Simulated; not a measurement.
# Rh3BGd, PBE +U: a self-consistent calculation at fixed positions

Program: an electronic-structure code (development build), plane waves with its own PAW datasets. The cell is strained, with displaced atoms. It was generated, and needn't be a real material.

## Input

Lengths are in Å, energies in eV and positions fractional. Keys for the starting density, mixing and convergence are left out.

```yaml
crystal:
  lattice:
    - [4.180009, 0.005474, 0.009862]
    - [0.005474, 4.238726, -0.002002]
    - [0.009862, -0.002002, 4.225139]
  atoms:
    - { symbol: Rh, position: [0.996786, 0.467555, 0.484342], spin: 1.0 }
    - { symbol: Rh, position: [0.49428, 0.004744, 0.510893], spin: -1.0 }
    - { symbol: Rh, position: [0.465164, 0.495521, 0.020322], spin: 1.0 }
    - { symbol: B, position: [0.500224, 0.459335, 0.525365] }
    - { symbol: Gd, position: [0.001001, 0.993028, 0.986882], spin: -7.0 }
kpoints:
  mp_grid: { grid: [4, 4, 4], shift: [0.0, 0.0, 0.5] }
magnetization:
  spin_polarized: true
scf:
  occupations: { method: fermi_dirac, width: 0.0721 }
hamiltonian:
  pseudopotentials: { kind: paw }
  xc: pbe
  hubbard:
    projectors: all-electron-ortho-atomic
    sites: [{ species: Gd, l: f, u_eff: 7.39 }]
basis:
  ecutwfc: 420
```

## Result

- Free energy: -28699.9576 eV per cell, -5739.9915 eV per atom (its zero depends on the PAW datasets)
- Energy extrapolated to zero smearing: -28699.9228 eV per cell
- Valence electrons: 72
- k-points at the start of the run: 32
- Spin: collinear
- Total spin moment of the cell: about -6.9 μB

Electrons near each atom are the smooth valence density's integral over a sphere (radii in Å: Rh 1.40, B 1.15, Gd 1.40). The spheres may overlap, only waves up to 11 Å⁻¹ are summed, and the values aren't ionic charges. The spin moments are the program's own, from other spheres that don't overlap.

| Atom | Electrons | Spin moment, μB |
|---|---|---|
| Rh 1 | 16.48 | 0.09 |
| Rh 2 | 16.50 | 0.08 |
| Rh 3 | 16.45 | 0.09 |
| B 4 | 3.45 | 0.00 |
| Gd 5 | 15.83 | -7.04 |

Eigenvalues of the Hubbard occupation matrices (spin up; spin down):

- Gd 5 4f: 0.00 0.00 0.00 0.00 0.01 0.01 0.01; 1.00 1.00 1.00 1.00 1.00 1.00 1.00

Long-wave Fourier components of the smooth valence density, as its integral over the cell times exp(-iG·r), in electrons:

| h k l | d, Å | Re | Im |
|---|---|---|---|
| 0 1 0 | 4.239 | -1.79 | -3.44 |
| 0 0 1 | 4.225 | -2.14 | -0.69 |
| 1 0 0 | 4.180 | -1.78 | -3.18 |
| 0 1 -1 | 2.994 | 0.93 | -0.76 |
| 0 1 1 | 2.991 | 0.52 | 6.76 |
| 1 1 0 | 2.980 | 0.87 | 0.92 |
| 1 0 1 | 2.978 | 1.04 | -2.03 |
| 1 -1 0 | 2.972 | 0.92 | 2.36 |
| 1 0 -1 | 2.965 | 1.52 | -2.38 |
| 1 1 1 | 2.438 | 33.0 | 4.13 |
| 1 -1 1 | 2.436 | 33.6 | 0.46 |
| 1 1 -1 | 2.432 | 32.9 | 4.14 |
| 1 -1 -1 | 2.426 | 32.5 | 0.49 |
| 0 2 0 | 2.119 | 28.7 | 3.75 |

This state isn't known to be the ground state.
